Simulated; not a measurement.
# PrCo2Mg2, r2SCAN: a self-consistent calculation at fixed positions

Program: an electronic-structure code (development build), plane waves with its own PAW datasets. The cell is a known structure type with other elements put in, at an estimated volume. It was generated, and needn't be a real material.

## Input

Lengths are in Å, energies in eV and positions fractional. Keys for the starting density, mixing and convergence are left out.

```yaml
crystal:
  lattice:
    - [0.0, 3.946148, 0.0]
    - [3.946148, 0.0, 0.0]
    - [1.973074, 1.973074, -5.456178]
  atoms:
    - { symbol: Pr, position: [0.0, 0.0, 0.0] }
    - { symbol: Co, position: [0.75, 0.25, 0.5] }
    - { symbol: Co, position: [0.25, 0.75, 0.5] }
    - { symbol: Mg, position: [0.375, 0.375, 0.25] }
    - { symbol: Mg, position: [0.625, 0.625, 0.75] }
kpoints:
  mp_grid: { grid: [5, 5, 4], shift: [0.0, 0.0, 0.5] }
magnetization:
  spin_polarized: false
scf:
  occupations: { method: fermi_dirac }
  lower_state_search: standard
hamiltonian:
  pseudopotentials: { kind: paw }
  xc: r2scan
basis:
  ecutwfc: 500
```

## Result

- Free energy: -21060.0954 eV per cell, -4212.0191 eV per atom (its zero depends on the PAW datasets)
- Energy extrapolated to zero smearing: -21059.8666 eV per cell
- Valence electrons: 67
- k-points at the start of the run: 30
- Spin: not polarised

Electrons near each atom are the smooth valence density's integral over a sphere (radii in Å: Pr 1.40, Co 1.39, Mg 1.40). The spheres may overlap, only waves up to 11 Å⁻¹ are summed, and the values aren't ionic charges.

| Atom | Electrons |
|---|---|
| Pr 1 | 10.40 |
| Co 2 | 16.62 |
| Co 3 | 16.62 |
| Mg 4 | 9.52 |
| Mg 5 | 9.52 |

Long-wave Fourier components of the smooth valence density, as its integral over the cell times exp(-iG·r), in electrons:

| h k l | d, Å | Re | Im |
|---|---|---|---|
| 0 0 1 | 5.456 | -21.2 | 0.00 |
| 0 1 0 | 3.711 | -3.82 | 0.00 |
| 0 1 1 | 3.711 | -3.82 | 0.00 |
| 1 0 0 | 3.711 | -3.82 | 0.00 |
| 1 0 1 | 3.711 | -3.82 | 0.00 |
| 1 1 1 | 2.790 | -5.59 | 0.00 |
| 1 -1 0 | 2.790 | -5.60 | 0.00 |
| 0 0 2 | 2.728 | 15.1 | 0.00 |
| 0 1 2 | 2.675 | 14.1 | 0.00 |
| 0 1 -1 | 2.675 | 14.1 | 0.00 |
| 1 0 2 | 2.675 | 14.1 | 0.00 |
| 1 0 -1 | 2.675 | 14.1 | 0.00 |
| 1 1 0 | 2.484 | 26.6 | 0.00 |
| 1 1 2 | 2.484 | 26.6 | 0.00 |

This state isn't known to be the ground state.
